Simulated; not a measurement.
# RbZn4As3, PBEsol with spin-orbit coupling: a self-consistent calculation at fixed positions

Program: an electronic-structure code (development build), plane waves with its own PAW datasets. The cell is a known structure type with other elements put in, then strained and with its atoms displaced. It was generated, and needn't be a real material.

## Input

Lengths are in Å, energies in eV and positions fractional. Keys for the starting density, mixing and convergence are left out.

```yaml
crystal:
  lattice:
    - [4.161391, -0.016945, -0.006335]
    - [-0.016945, 4.14999, 0.030936]
    - [-0.015715, 0.076736, 10.414328]
  atoms:
    - { symbol: Rb, position: [0.973375, 0.05225, 0.493035] }
    - { symbol: Zn, position: [0.978892, 0.539086, 0.15549] }
    - { symbol: Zn, position: [0.493451, 0.970031, 0.156084] }
    - { symbol: Zn, position: [0.011448, 0.47674, 0.845143] }
    - { symbol: Zn, position: [0.485656, 0.987199, 0.839704] }
    - { symbol: As, position: [0.514819, 0.477051, 0.262067] }
    - { symbol: As, position: [0.525311, 0.439394, 0.720017] }
    - { symbol: As, position: [0.976584, 0.971198, 0.988376] }
kpoints:
  mp_grid: { grid: [4, 4, 2], shift: [0.5, 0.5, 0.5] }
magnetization:
  noncollinear: true
  spin_orbit: true
scf:
  occupations: { method: cold, width: 0.1675 }
hamiltonian:
  pseudopotentials: { kind: paw_fr }
  xc: pbesol
basis:
  ecutwfc: 420
```

## Result

- Free energy: -30782.3275 eV per cell, -3847.7909 eV per atom (its zero depends on the PAW datasets)
- Energy extrapolated to zero smearing: -30782.3275 eV per cell
- Valence electrons: 102
- k-points at the start of the run: 16
- Spin: spinor wavefunctions, with every site's spin moment under 0.01 μB

Electrons near each atom are the smooth valence density's integral over a sphere (radii in Å: Rb 1.40, Zn 1.40, As 1.40). The spheres may overlap, only waves up to 11 Å⁻¹ are summed, and the values aren't ionic charges.

| Atom | Electrons |
|---|---|
| Rb 1 | 7.45 |
| Zn 2 | 11.49 |
| Zn 3 | 11.44 |
| Zn 4 | 11.40 |
| Zn 5 | 11.46 |
| As 6 | 14.38 |
| As 7 | 14.27 |
| As 8 | 14.29 |

Long-wave Fourier components of the smooth valence density, as its integral over the cell times exp(-iG·r), in electrons:

| h k l | d, Å | Re | Im |
|---|---|---|---|
| 0 0 1 | 10.413 | 27.9 | 0.66 |
| 0 0 2 | 5.207 | -21.7 | -0.56 |
| 1 0 0 | 4.161 | -6.53 | 5.07 |
| 0 1 0 | 4.149 | -5.77 | -2.38 |
| 0 1 1 | 3.874 | 15.3 | 8.32 |
| 1 0 -1 | 3.868 | 8.30 | -0.78 |
| 1 0 1 | 3.860 | 10.7 | 0.81 |
| 0 1 -1 | 3.835 | 2.79 | 5.08 |
| 0 0 3 | 3.471 | -21.1 | 2.56 |
| 0 1 2 | 3.269 | 36.3 | 8.03 |
| 1 0 -2 | 3.255 | 33.5 | -4.45 |
| 1 0 2 | 3.246 | 37.9 | 4.48 |
| 0 1 -2 | 3.222 | 30.6 | 0.69 |
| 1 -1 0 | 2.950 | -0.56 | -6.07 |

This state isn't known to be the ground state.
